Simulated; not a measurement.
# Lu4Hf2, HSE06: a self-consistent calculation at fixed positions

Program: an electronic-structure code (development build), plane waves with its own PAW datasets. The cell is a known structure type with other elements put in, at an estimated volume. It was generated, and needn't be a real material.

## Input

Lengths are in Å, energies in eV and positions fractional. Keys for the starting density, mixing and convergence are left out.

```yaml
crystal:
  lattice:
    - [0.0, 4.132242, 4.132242]
    - [4.132242, 0.0, 4.132242]
    - [4.132242, 4.132242, 0.0]
  atoms:
    - { symbol: Lu, position: [0.625, 0.625, 0.625] }
    - { symbol: Lu, position: [0.125, 0.625, 0.625] }
    - { symbol: Lu, position: [0.625, 0.625, 0.125] }
    - { symbol: Lu, position: [0.625, 0.125, 0.625] }
    - { symbol: Hf, position: [0.0, 0.0, 0.0] }
    - { symbol: Hf, position: [0.25, 0.25, 0.25] }
kpoints:
  mp_grid: { grid: [2, 2, 2], shift: [0, 0, 0] }
magnetization:
  spin_polarized: false
scf:
  occupations: { method: fermi_dirac }
hamiltonian:
  pseudopotentials: { kind: paw }
  xc: hse06
basis:
  ecutwfc: 420
```

## Result

The hybrid ran on the mesh above. Its free energy and density were then corrected to a 4×4×4 mesh, by adding the change that a PBE run showed between the two meshes.

- Free energy: -90367.2763 eV per cell, -15061.2127 eV per atom (its zero depends on the PAW datasets)
- Valence electrons: 152
- k-points at the start of the run: 3
- Spin: not polarised

Electrons near each atom are the smooth valence density's integral over a sphere (radii in Å: Lu 1.40, Hf 1.40). The spheres may overlap, only waves up to 11 Å⁻¹ are summed, and the values aren't ionic charges.

| Atom | Electrons |
|---|---|
| Lu 1 | 23.23 |
| Lu 2 | 23.23 |
| Lu 3 | 23.23 |
| Lu 4 | 23.23 |
| Hf 5 | 23.67 |
| Hf 6 | 23.67 |

Long-wave Fourier components of the smooth valence density, as its integral over the cell times exp(-iG·r), in electrons:

| h k l | d, Å | Re | Im |
|---|---|---|---|
| 0 0 1 | 4.771 | -8.11 | 8.11 |
| 0 1 0 | 4.771 | -8.11 | 8.11 |
| 1 0 0 | 4.771 | -8.11 | 8.11 |
| 1 1 1 | 4.771 | -8.11 | -8.11 |
| 0 1 -1 | 2.922 | 34.0 | 0.00 |
| 1 0 -1 | 2.922 | 34.0 | 0.00 |
| 1 1 2 | 2.922 | 34.0 | 0.00 |
| 1 2 1 | 2.922 | 34.0 | 0.00 |
| 1 -1 0 | 2.922 | 34.0 | 0.00 |
| 2 1 1 | 2.922 | 34.0 | 0.00 |
| 0 1 2 | 2.492 | 36.4 | 36.4 |
| 0 2 1 | 2.492 | 36.4 | 36.4 |
| 1 0 2 | 2.492 | 36.4 | 36.4 |
| 1 1 -1 | 2.492 | 36.4 | -36.4 |

This state isn't known to be the ground state.
